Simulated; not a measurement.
# Pd4Sb4Te4, a composed functional: a self-consistent calculation at fixed positions

Program: an electronic-structure code (development build), plane waves with its own PAW datasets. The cell is a slab in vacuum. It was generated, and needn't be a real material.

## Input

Lengths are in Å, energies in eV and positions fractional. Keys for the starting density, mixing and convergence are left out.

```yaml
crystal:
  lattice:
    - [6.700484, 0.0, 0.0]
    - [-0.173454, -6.7609, 0.0]
    - [0.0, 0.0, 22.86673774]
  atoms:
    - { symbol: Pd, position: [0.97536, 0.975921, 0.4806656] }
    - { symbol: Pd, position: [0.496633, 0.504608, 0.48585883] }
    - { symbol: Pd, position: [0.518567, 0.002439, 0.62828104] }
    - { symbol: Pd, position: [0.997051, 0.463512, 0.62167798] }
    - { symbol: Sb, position: [0.622942, 0.632431, 0.37288031] }
    - { symbol: Sb, position: [0.878376, 0.164636, 0.58717476] }
    - { symbol: Sb, position: [0.128979, 0.376778, 0.45078647] }
    - { symbol: Sb, position: [0.348636, 0.871259, 0.53013737] }
    - { symbol: Te, position: [0.350709, 0.356189, 0.58987787] }
    - { symbol: Te, position: [0.14399, 0.874569, 0.37171896] }
    - { symbol: Te, position: [0.852985, 0.60582, 0.52014729] }
    - { symbol: Te, position: [0.619988, 0.125071, 0.45480475] }
kpoints:
  mp_grid: { grid: [3, 3, 1], shift: [0.0, 0.5, 0.0] }
magnetization:
  spin_polarized: false
scf:
  occupations: { method: fermi_dirac }
  lower_state_search: "off"
hamiltonian:
  pseudopotentials: { kind: paw }
  xc: { exchange: r2scan, correlation: pbesol }
efield:
  axis: 3
  dipole_correction: true
  amplitude: -0.262
basis:
  ecutwfc: 500
```

## Result

- Free energy: -82022.9100 eV per cell, -6835.2425 eV per atom (its zero depends on the PAW datasets)
- Energy extrapolated to zero smearing: -82022.8252 eV per cell
- Valence electrons: 196
- k-points at the start of the run: 5
- Spin: not polarised

Electrons near each atom are the smooth valence density's integral over a sphere (radii in Å: Pd 1.40, Sb 1.40, Te 1.40). The spheres may overlap, only waves up to 11 Å⁻¹ are summed, and the values aren't ionic charges.

| Atom | Electrons |
|---|---|
| Pd 1 | 17.25 |
| Pd 2 | 17.35 |
| Pd 3 | 17.15 |
| Pd 4 | 17.46 |
| Sb 5 | 12.75 |
| Sb 6 | 13.14 |
| Sb 7 | 12.89 |
| Sb 8 | 12.93 |
| Te 9 | 14.09 |
| Te 10 | 13.91 |
| Te 11 | 14.13 |
| Te 12 | 14.03 |

Long-wave Fourier components of the smooth valence density, as the integral over the cell of the density times exp(-iG·r), in electrons:

| h k l | d, Å | Re | Im |
|---|---|---|---|
| 0 0 1 | 22.867 | -168 | 11.5 |
| 0 0 2 | 11.433 | 98.8 | -17.2 |
| 0 0 3 | 7.622 | -27.1 | 13.4 |
| 0 1 0 | 6.761 | -2.00 | -4.71 |
| 1 0 0 | 6.698 | 0.01 | 0.75 |
| 0 1 1 | 6.484 | 23.2 | 4.10 |
| 0 1 -1 | 6.484 | -17.9 | 7.00 |
| 1 0 1 | 6.428 | -1.51 | -1.68 |
| 1 0 -1 | 6.428 | 0.53 | -1.01 |
| 0 1 2 | 5.820 | -31.1 | -3.21 |
| 0 1 -2 | 5.820 | 23.2 | -9.01 |
| 1 0 2 | 5.779 | 1.97 | 2.68 |
| 1 0 -2 | 5.779 | 0.73 | 2.94 |
| 0 0 4 | 5.717 | -14.0 | -0.69 |

This state isn't known to be the ground state.
